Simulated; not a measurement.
# FeO3Ba, r2SCAN +U: a self-consistent calculation at fixed positions

Program: an electronic-structure code (development build), plane waves with its own PAW datasets. The cell is strained, with displaced atoms. It was generated, and needn't be a real material.

## Input

Lengths are in Å, energies in eV and positions fractional. Keys for the starting density, mixing and convergence are left out.

```yaml
crystal:
  lattice:
    - [4.078056, -0.019238, -0.001268]
    - [-0.019238, 4.076614, 0.014]
    - [-0.001268, 0.014, 4.058142]
  atoms:
    - { symbol: Fe, position: [0.47667, 0.553153, 0.46284] }
    - { symbol: O, position: [0.527361, 0.45488, 0.980922] }
    - { symbol: O, position: [0.963553, 0.456888, 0.508328] }
    - { symbol: O, position: [0.526274, 0.031765, 0.467284] }
    - { symbol: Ba, position: [0.024262, 0.009075, 0.023693] }
kpoints:
  mp_grid: { grid: [5, 5, 5], shift: [0.0, 0.5, 0.0] }
magnetization:
  spin_polarized: true
scf:
  occupations: { method: gaussian, width: 0.017 }
hamiltonian:
  pseudopotentials: { kind: paw }
  xc: r2scan
  hubbard:
    projectors: all-electron-ortho-atomic
    sites: [{ species: Fe, l: d, u: 3.1, j: 1.0 }]
basis:
  ecutwfc: 500
```

## Result

- Free energy: -12156.8647 eV per cell, -2431.3729 eV per atom (its zero depends on the PAW datasets)
- Energy extrapolated to zero smearing: -12156.8646 eV per cell
- Valence electrons: 44
- k-points at the start of the run: 63
- Spin: collinear
- Total spin moment of the cell: about 4.0 μB

Electrons near each atom are the smooth valence density's integral over a sphere (radii in Å: Fe 1.40, O 0.95, Ba 1.40). The spheres may overlap, only waves up to 11 Å⁻¹ are summed, and the values aren't ionic charges. The spin moments are the program's own, from other spheres that don't overlap.

| Atom | Electrons | Spin moment, μB |
|---|---|---|
| Fe 1 | 15.51 | 3.62 |
| O 2 | 5.60 | 0.01 |
| O 3 | 5.60 | -0.01 |
| O 4 | 5.62 | 0.04 |
| Ba 5 | 7.41 | 0.00 |

Eigenvalues of the Hubbard occupation matrices (spin up; spin down):

- Fe 1 3d: 0.92 0.93 0.99 0.99 1.00; 0.13 0.14 0.16 0.28 0.30

Long-wave Fourier components of the smooth valence density, as its integral over the cell times exp(-iG·r), in electrons:

| h k l | d, Å | Re | Im |
|---|---|---|---|
| 1 0 0 | 4.078 | -12.5 | 0.26 |
| 0 1 0 | 4.076 | -11.6 | 0.00 |
| 0 0 1 | 4.058 | -12.2 | -3.91 |
| 1 -1 0 | 2.897 | 7.99 | 2.85 |
| 0 1 1 | 2.886 | 9.76 | -2.56 |
| 1 0 -1 | 2.877 | 9.62 | -2.50 |
| 1 0 1 | 2.876 | 8.75 | 2.74 |
| 1 1 0 | 2.869 | 10.1 | -2.75 |
| 0 1 -1 | 2.866 | 8.03 | -3.17 |
| 1 -1 -1 | 2.364 | 3.08 | -4.87 |
| 1 -1 1 | 2.352 | 5.32 | -7.43 |
| 1 1 1 | 2.348 | 2.76 | 0.76 |
| 1 1 -1 | 2.338 | 3.06 | 3.72 |
| 2 0 0 | 2.039 | 17.7 | 1.52 |

This state isn't known to be the ground state.
